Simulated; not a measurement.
# ClBi2O4Yb, r2SCAN +U: a self-consistent calculation at fixed positions

Program: an electronic-structure code (development build), plane waves with its own PAW datasets. The cell is a slab in vacuum. It was generated, and needn't be a real material.

## Input

Lengths are in Å, energies in eV and positions fractional. Keys for the starting density, mixing and convergence are left out.

```yaml
crystal:
  lattice:
    - [3.777416, 0.0, 0.0]
    - [-0.003973, 9.448905, 0.0]
    - [0.0, 0.0, 19.98162805]
  atoms:
    - { symbol: Cl, position: [0.988499, 0.565082, 0.48679398], spin: 0.0 }
    - { symbol: Bi, position: [0.49869, 0.8205, 0.53527549], spin: 0.0 }
    - { symbol: Bi, position: [0.473531, 0.297868, 0.44068703], spin: 0.0 }
    - { symbol: O, position: [0.969726, 0.936817, 0.51243071], spin: 0.0 }
    - { symbol: O, position: [0.509902, 0.853451, 0.42539076], spin: 0.0 }
    - { symbol: O, position: [0.985726, 0.199277, 0.45890289], spin: 0.0 }
    - { symbol: O, position: [0.502062, 0.272027, 0.5473253], spin: 0.0 }
    - { symbol: Yb, position: [0.023553, 0.14414, 0.57460924], spin: 1.0 }
kpoints:
  mp_grid: { grid: [5, 2, 1], shift: [0.5, 0.0, 0.0] }
magnetization:
  spin_polarized: true
scf:
  occupations: { method: fermi_dirac, width: 0.0594 }
hamiltonian:
  pseudopotentials: { kind: paw }
  xc: r2scan
  hubbard:
    projectors: all-electron-ortho-atomic
    sites: [{ species: Yb, l: f, u: 4.1, j: 0.44 }]
efield:
  axis: 3
  dipole_correction: true
basis:
  ecutwfc: 500
```

## Result

- Free energy: -41983.2678 eV per cell, -5247.9085 eV per atom (its zero depends on the PAW datasets)
- Energy extrapolated to zero smearing: -41983.2571 eV per cell
- Valence electrons: 85
- k-points at the start of the run: 6
- Spin: collinear
- Total spin moment of the cell: about -1.0 μB

Electrons near each atom are the smooth valence density's integral over a sphere (radii in Å: Cl 1.28, Bi 1.40, O 0.95, Yb 1.40). The spheres may overlap, only waves up to 11 Å⁻¹ are summed, and the values aren't ionic charges. The spin moments are the program's own, from other spheres that don't overlap.

| Atom | Electrons | Spin moment, μB |
|---|---|---|
| Cl 1 | 6.15 | -0.01 |
| Bi 2 | 12.69 | 0.00 |
| Bi 3 | 12.74 | 0.00 |
| O 4 | 5.62 | -0.05 |
| O 5 | 5.29 | -0.95 |
| O 6 | 5.71 | -0.01 |
| O 7 | 5.67 | 0.00 |
| Yb 8 | 22.07 | 0.38 |

Eigenvalues of the Hubbard occupation matrices (spin up; spin down):

- Yb 8 4f: 0.99 1.00 1.00 1.00 1.00 1.00 1.00; 0.62 1.00 1.00 1.00 1.00 1.00 1.00

Long-wave Fourier components of the smooth valence density, as its integral over the cell times exp(-iG·r), in electrons:

| h k l | d, Å | Re | Im |
|---|---|---|---|
| 0 0 1 | 19.982 | -79.0 | 5.89 |
| 0 0 2 | 9.991 | 62.3 | -10.4 |
| 0 1 0 | 9.449 | 19.7 | -20.3 |
| 0 1 1 | 8.542 | -14.7 | 25.2 |
| 0 1 -1 | 8.542 | -21.0 | 10.3 |
| 0 1 2 | 6.865 | 7.72 | -24.2 |
| 0 1 -2 | 6.865 | 17.6 | 2.22 |
| 0 0 3 | 6.660 | -39.5 | 12.5 |
| 0 1 3 | 5.444 | -1.19 | 17.9 |
| 0 1 -3 | 5.444 | -10.3 | -14.5 |
| 0 0 4 | 4.995 | 15.7 | -12.2 |
| 0 2 0 | 4.724 | -24.2 | -1.27 |
| 0 2 1 | 4.598 | 31.6 | 0.26 |
| 0 2 -1 | 4.598 | 12.8 | 0.55 |

This state isn't known to be the ground state.
